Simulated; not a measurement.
# Al2F2O8, a composed functional: a self-consistent calculation at fixed positions

Program: an electronic-structure code (development build), plane waves with its own PAW datasets. The cell is a known structure type with other elements put in, at an estimated volume, with no exact symmetry. It was generated, and needn't be a real material.

## Input

Lengths are in Å, energies in eV and positions fractional. Keys for the starting density, mixing and convergence are left out.

```yaml
crystal:
  lattice:
    - [4.78358267, -0.01235718, 0.03556485]
    - [-2.37295452, 4.33188169, 0.05098906]
    - [0.05811377, 0.12899353, 8.2035413]
  atoms:
    - { symbol: Al, position: [0.353395, 0.633276, 0.062705] }
    - { symbol: Al, position: [0.630595, 0.353371, 0.566256] }
    - { symbol: F, position: [0.322316, 0.704686, 0.439449] }
    - { symbol: F, position: [0.679004, 0.286104, 0.934823] }
    - { symbol: O, position: [0.339658, 0.670576, 0.259927] }
    - { symbol: O, position: [0.668625, 0.328632, 0.764046] }
    - { symbol: O, position: [0.53401, 0.970264, 0.974712] }
    - { symbol: O, position: [0.455012, 0.016734, 0.477413] }
    - { symbol: O, position: [0.999048, 0.448476, 0.988946] }
    - { symbol: O, position: [0.986171, 0.549536, 0.484636] }
    - { symbol: O, position: [0.532577, 0.435376, 0.027391] }
    - { symbol: O, position: [0.465961, 0.553816, 0.525462] }
kpoints:
  mp_grid: { grid: [4, 4, 3], shift: [0.5, 0.0, 0.5] }
magnetization:
  spin_polarized: false
scf:
  occupations: { method: gaussian, width: 0.0123 }
  lower_state_search: "off"
hamiltonian:
  pseudopotentials: { kind: paw }
  xc:
    exchange: { pbe: { weight: 1.0, kappa: 0.758, mu: 0.2098 } }
    correlation: { pbe: { weight: 1.0, beta: 0.0393 } }
basis:
  ecutwfc: 420
```

## Result

- Free energy: -7196.6335 eV per cell, -599.7195 eV per atom (its zero depends on the PAW datasets)
- Energy extrapolated to zero smearing: -7196.6335 eV per cell
- Valence electrons: 68
- k-points at the start of the run: 24
- Spin: not polarised

Electrons near each atom are the smooth valence density's integral over a sphere (radii in Å: Al 1.40, F 0.96, O 0.95). The spheres may overlap, only waves up to 11 Å⁻¹ are summed, and the values aren't ionic charges.

| Atom | Electrons |
|---|---|
| Al 1 | 6.16 |
| Al 2 | 6.13 |
| F 3 | 7.09 |
| F 4 | 7.15 |
| O 5 | 5.74 |
| O 6 | 5.83 |
| O 7 | 5.87 |
| O 8 | 5.84 |
| O 9 | 5.83 |
| O 10 | 5.80 |
| O 11 | 5.80 |
| O 12 | 5.86 |

Long-wave Fourier components of the smooth valence density, as its integral over the cell times exp(-iG·r), in electrons:

| h k l | d, Å | Re | Im |
|---|---|---|---|
| 0 0 1 | 8.200 | 0.11 | 0.03 |
| 0 1 0 | 4.324 | -18.7 | -0.09 |
| 1 0 0 | 4.188 | -21.3 | 0.18 |
| 1 -1 0 | 4.183 | -24.7 | -0.15 |
| 0 0 2 | 4.100 | 28.6 | 9.20 |
| 0 1 1 | 3.876 | 13.1 | -13.9 |
| 0 1 -1 | 3.776 | -12.4 | -14.5 |
| 1 0 1 | 3.773 | -12.7 | 12.2 |
| 1 -1 -1 | 3.730 | -10.5 | -3.13 |
| 1 -1 1 | 3.722 | 9.47 | -3.95 |
| 1 0 -1 | 3.688 | 12.6 | 12.2 |
| 0 1 2 | 3.023 | -5.58 | 2.17 |
| 1 0 2 | 2.972 | -6.73 | -1.64 |
| 1 -1 -2 | 2.932 | -9.45 | 11.4 |

This state isn't known to be the ground state.
